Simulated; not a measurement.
# OLi2, r2SCAN: a self-consistent calculation at fixed positions

Program: an electronic-structure code (development build), plane waves with its own PAW datasets. The cell matches entry 1514092 of the Crystallography Open Database, at 0.961 times its volume per atom.

## Input

Lengths are in Å, energies in eV and positions fractional. Keys for the starting density, mixing and convergence are left out.

```yaml
crystal:
  lattice:
    - [0.0, 2.27976705, 2.27976705]
    - [2.27976705, 0.0, 2.27976705]
    - [2.27976705, 2.27976705, 0.0]
  atoms:
    - { symbol: O, position: [0.0, 0.0, 0.0] }
    - { symbol: Li, position: [0.25, 0.25, 0.25] }
    - { symbol: Li, position: [0.75, 0.75, 0.75] }
kpoints:
  mp_grid: { grid: [7, 7, 7], shift: [0.0, 0.0, 0.0] }
magnetization:
  spin_polarized: false
scf:
  occupations: { method: fermi_dirac, width: 0.1198 }
  lower_state_search: "off"
hamiltonian:
  pseudopotentials: { kind: paw }
  xc: r2scan
basis:
  ecutwfc: 500
```

## Result

- Free energy: -982.1966 eV per cell, -327.3989 eV per atom (its zero depends on the PAW datasets)
- Energy extrapolated to zero smearing: -982.1966 eV per cell
- Valence electrons: 12
- k-points at the start of the run: 20
- Spin: not polarised

Electrons near each atom are the smooth valence density's integral over a sphere (radii in Å: O 0.95, Li 1.40). The spheres may overlap, only waves up to 11 Å⁻¹ are summed, and the values aren't ionic charges.

| Atom | Electrons |
|---|---|
| O 1 | 5.76 |
| Li 2 | 3.87 |
| Li 3 | 3.87 |

Long-wave Fourier components of the smooth valence density, as its integral over the cell times exp(-iG·r), in electrons:

| h k l | d, Å | Re | Im |
|---|---|---|---|
| 0 0 1 | 2.632 | 4.22 | 0.00 |
| 0 1 0 | 2.632 | 4.22 | 0.00 |
| 1 0 0 | 2.632 | 4.22 | 0.00 |
| 1 1 1 | 2.632 | 4.22 | 0.00 |
| 0 1 1 | 2.280 | 0.34 | 0.00 |
| 1 0 1 | 2.280 | 0.34 | 0.00 |
| 1 1 0 | 2.280 | 0.34 | 0.00 |
| 0 1 -1 | 1.612 | 4.65 | 0.00 |
| 1 0 -1 | 1.612 | 4.65 | 0.00 |
| 1 1 2 | 1.612 | 4.65 | 0.00 |
| 1 2 1 | 1.612 | 4.65 | 0.00 |
| 1 -1 0 | 1.612 | 4.65 | 0.00 |
| 2 1 1 | 1.612 | 4.65 | 0.00 |
| 0 1 2 | 1.375 | 1.39 | 0.00 |

This state isn't known to be the ground state.
